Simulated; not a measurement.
# Ni2LiGe, r2SCAN: a self-consistent calculation at fixed positions

Program: an electronic-structure code (development build), plane waves with its own PAW datasets. The cell is a known structure type with other elements put in, then strained and with its atoms displaced. It was generated, and needn't be a real material.

## Input

Lengths are in Å, energies in eV and positions fractional. Keys for the starting density, mixing and convergence are left out.

```yaml
crystal:
  lattice:
    - [0.020304, 2.831994, 2.827318]
    - [2.794606, 0.065317, 2.782304]
    - [2.876497, 2.868872, -0.016574]
  atoms:
    - { symbol: Ni, position: [0.249418, 0.268927, 0.217466] }
    - { symbol: Ni, position: [0.745515, 0.761015, 0.766021] }
    - { symbol: Li, position: [0.485249, 0.494324, 0.497324] }
    - { symbol: Ge, position: [0.002544, 0.981172, 0.008994] }
kpoints:
  mp_grid: { grid: [6, 6, 5], shift: [0.5, 0.5, 0.5] }
magnetization:
  spin_polarized: false
scf:
  occupations: { method: fermi_dirac }
  lower_state_search: "off"
hamiltonian:
  pseudopotentials: { kind: paw }
  xc: r2scan
basis:
  ecutwfc: 500
```

## Result

- Free energy: -16199.8008 eV per cell, -4049.9502 eV per atom (its zero depends on the PAW datasets)
- Energy extrapolated to zero smearing: -16199.7594 eV per cell
- Valence electrons: 53
- k-points at the start of the run: 90
- Spin: not polarised

Electrons near each atom are the smooth valence density's integral over a sphere (radii in Å: Ni 1.38, Li 1.40, Ge 1.40). The spheres may overlap, only waves up to 11 Å⁻¹ are summed, and the values aren't ionic charges.

| Atom | Electrons |
|---|---|
| Ni 1 | 17.87 |
| Ni 2 | 17.84 |
| Li 3 | 3.45 |
| Ge 4 | 13.39 |

Long-wave Fourier components of the smooth valence density, as the integral over the cell of the density times exp(-iG·r), in electrons:

| h k l | d, Å | Re | Im |
|---|---|---|---|
| 0 0 1 | 3.306 | 12.5 | -0.38 |
| 1 1 1 | 3.281 | 4.87 | 0.26 |
| 1 0 0 | 3.249 | 7.77 | -0.36 |
| 0 1 0 | 3.181 | 7.24 | 1.18 |
| 0 1 1 | 2.824 | -15.1 | 1.80 |
| 1 0 1 | 2.816 | -15.0 | -2.27 |
| 1 1 0 | 2.812 | -15.3 | 3.28 |
| 1 1 2 | 2.031 | 29.3 | 0.68 |
| 1 0 -1 | 2.015 | 29.6 | -0.34 |
| 2 1 1 | 2.001 | 29.6 | 0.35 |
| 0 1 -1 | 1.980 | 28.8 | -1.70 |
| 1 2 1 | 1.971 | 29.0 | -1.05 |
| 1 -1 0 | 1.959 | 29.0 | 1.39 |
| 0 1 2 | 1.728 | -0.02 | -0.10 |

This state isn't known to be the ground state. Spin polarisation was switched off, and a magnetic state may lie much lower.
